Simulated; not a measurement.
# Ho4O4Nb2Se4, r2SCAN: a self-consistent calculation at fixed positions

Program: an electronic-structure code (development build), plane waves with its own PAW datasets. The cell is a known structure type with other elements put in, at an estimated volume. It was generated, and needn't be a real material.

## Input

Lengths are in Å, energies in eV and positions fractional. Keys for the starting density, mixing and convergence are left out.

```yaml
crystal:
  lattice:
    - [3.914278, 0.0, 0.0]
    - [0.0, 3.914278, 0.0]
    - [0.0, 0.0, 18.007163]
  atoms:
    - { symbol: Ho, position: [0.5, 0.0, 0.18464] }
    - { symbol: Ho, position: [0.5, 0.0, 0.68464] }
    - { symbol: Ho, position: [0.0, 0.5, 0.31536] }
    - { symbol: Ho, position: [0.0, 0.5, 0.81536] }
    - { symbol: O, position: [0.0, 0.0, 0.24891] }
    - { symbol: O, position: [0.5, 0.5, 0.74891] }
    - { symbol: O, position: [0.5, 0.5, 0.25109] }
    - { symbol: O, position: [0.0, 0.0, 0.75109] }
    - { symbol: Nb, position: [0.0, 0.0, 0.0] }
    - { symbol: Nb, position: [0.5, 0.5, 0.5] }
    - { symbol: Se, position: [0.0, 0.5, 0.59314] }
    - { symbol: Se, position: [0.0, 0.5, 0.09314] }
    - { symbol: Se, position: [0.5, 0.0, 0.90686] }
    - { symbol: Se, position: [0.5, 0.0, 0.40686] }
kpoints:
  mp_grid: { grid: [5, 5, 1], shift: [0.5, 0.5, 0.5] }
magnetization:
  spin_polarized: false
scf:
  occupations: { method: gaussian, width: 0.104 }
  lower_state_search: standard
hamiltonian:
  pseudopotentials: { kind: paw }
  xc: r2scan
basis:
  ecutwfc: 500
```

## Result

- Free energy: -78646.2054 eV per cell, -5617.5861 eV per atom (its zero depends on the PAW datasets)
- Energy extrapolated to zero smearing: -78646.0010 eV per cell
- Valence electrons: 198
- k-points at the start of the run: 13 (the crystal's symmetry wasn't imposed)
- Spin: not polarised

Electrons near each atom are the smooth valence density's integral over a sphere (radii in Å: Ho 1.40, O 0.95, Nb 1.40, Se 1.40). The spheres may overlap, only waves up to 11 Å⁻¹ are summed, and the values aren't ionic charges.

| Atom | Electrons |
|---|---|
| Ho 1 | 18.95 |
| Ho 2 | 18.95 |
| Ho 3 | 18.95 |
| Ho 4 | 18.95 |
| O 5 | 5.73 |
| O 6 | 5.73 |
| O 7 | 5.73 |
| O 8 | 5.73 |
| Nb 9 | 11.20 |
| Nb 10 | 11.20 |
| Se 11 | 15.17 |
| Se 12 | 15.17 |
| Se 13 | 15.17 |
| Se 14 | 15.17 |

Long-wave Fourier components of the smooth valence density, as its integral over the cell times exp(-iG·r), in electrons:

| h k l | d, Å | Re | Im |
|---|---|---|---|
| 0 0 2 | 9.004 | -29.6 | 0.00 |
| 0 0 4 | 4.502 | -1.20 | 0.00 |
| 0 1 1 | 3.825 | 16.9 | 0.00 |
| 0 1 -1 | 3.825 | 16.9 | 0.00 |
| 1 0 1 | 3.825 | 16.9 | 0.00 |
| 1 0 -1 | 3.825 | 16.9 | 0.00 |
| 0 1 2 | 3.590 | 0.00 | 0.43 |
| 0 1 -2 | 3.590 | 0.00 | -0.41 |
| 1 0 2 | 3.590 | 0.00 | -0.43 |
| 1 0 -2 | 3.590 | 0.00 | 0.41 |
| 0 1 3 | 3.279 | 14.3 | 0.00 |
| 0 1 -3 | 3.279 | 14.3 | 0.00 |
| 1 0 3 | 3.279 | 14.3 | 0.00 |
| 1 0 -3 | 3.279 | 14.3 | 0.00 |

This state isn't known to be the ground state.
